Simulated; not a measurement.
# PbLi2PdBi2CO5, a composed functional: a self-consistent calculation at fixed positions

Program: an electronic-structure code (development build), plane waves with its own PAW datasets. The cell is a stack of two films. It was generated, and needn't be a real material.

## Input

Lengths are in Å, energies in eV and positions fractional. Keys for the starting density, mixing and convergence are left out.

```yaml
crystal:
  lattice:
    - [4.058988, -0.04401, -0.038596]
    - [-1.144884, 3.964616, 0.032428]
    - [-0.101617, 0.062252, 11.189576]
  atoms:
    - { symbol: Pb, position: [0.32035, 0.936314, 0.141673] }
    - { symbol: Li, position: [0.988955, 0.268685, 0.231854] }
    - { symbol: Pd, position: [0.650764, 0.609569, 0.047113] }
    - { symbol: Li, position: [0.665096, 0.599871, 0.325242] }
    - { symbol: Bi, position: [0.271899, 0.676033, 0.465032] }
    - { symbol: Bi, position: [0.264962, 0.668609, 0.810434] }
    - { symbol: C, position: [0.772627, 0.181149, 0.644768] }
    - { symbol: O, position: [0.271376, 0.177683, 0.897615] }
    - { symbol: O, position: [0.773417, 0.677932, 0.901367] }
    - { symbol: O, position: [0.060031, 0.178705, 0.679989] }
    - { symbol: O, position: [0.479842, 0.169835, 0.680259] }
    - { symbol: O, position: [0.771137, 0.18094, 0.524438] }
kpoints:
  mp_grid: { grid: [5, 5, 2], shift: [0.0, 0.0, 0.5] }
magnetization:
  spin_polarized: false
scf:
  occupations: { method: fermi_dirac }
  lower_state_search: "off"
hamiltonian:
  pseudopotentials: { kind: paw }
  xc: { exchange: rpbe, correlation: none }
basis:
  ecutwfc: 420
```

## Result

- Free energy: -46690.6858 eV per cell, -3890.8905 eV per atom (its zero depends on the PAW datasets)
- Energy extrapolated to zero smearing: -46690.5855 eV per cell
- Valence electrons: 102
- k-points at the start of the run: 25
- Spin: not polarised

Electrons near each atom are the smooth valence density's integral over a sphere (radii in Å: Pb 1.40, Li 1.40, Pd 1.40, Bi 1.40, C 1.06, O 0.95). The spheres may overlap, only waves up to 11 Å⁻¹ are summed, and the values aren't ionic charges.

| Atom | Electrons |
|---|---|
| Pb 1 | 12.23 |
| Li 2 | 2.85 |
| Pd 3 | 18.01 |
| Li 4 | 2.96 |
| Bi 5 | 12.77 |
| Bi 6 | 12.70 |
| C 7 | 6.22 |
| O 8 | 5.55 |
| O 9 | 5.82 |
| O 10 | 6.10 |
| O 11 | 6.07 |
| O 12 | 5.86 |

Long-wave Fourier components of the smooth valence density, as its integral over the cell times exp(-iG·r), in electrons:

| h k l | d, Å | Re | Im |
|---|---|---|---|
| 0 0 1 | 11.188 | 11.8 | 10.8 |
| 0 0 2 | 5.594 | 9.86 | -7.68 |
| 0 1 0 | 3.952 | -5.24 | 13.0 |
| 1 0 0 | 3.887 | -12.4 | -9.99 |
| 0 1 1 | 3.739 | 3.27 | 14.1 |
| 0 0 3 | 3.729 | -10.4 | -12.0 |
| 0 1 -1 | 3.714 | -15.2 | 13.4 |
| 1 0 -1 | 3.689 | -13.6 | 1.14 |
| 1 0 1 | 3.655 | -4.06 | 8.61 |
| 1 -1 0 | 3.283 | -2.96 | -0.45 |
| 0 1 2 | 3.244 | -21.5 | -1.95 |
| 1 0 -2 | 3.214 | -14.5 | 7.86 |
| 0 1 -2 | 3.211 | 1.88 | 22.6 |
| 1 0 2 | 3.170 | 2.19 | 17.5 |

This state isn't known to be the ground state.
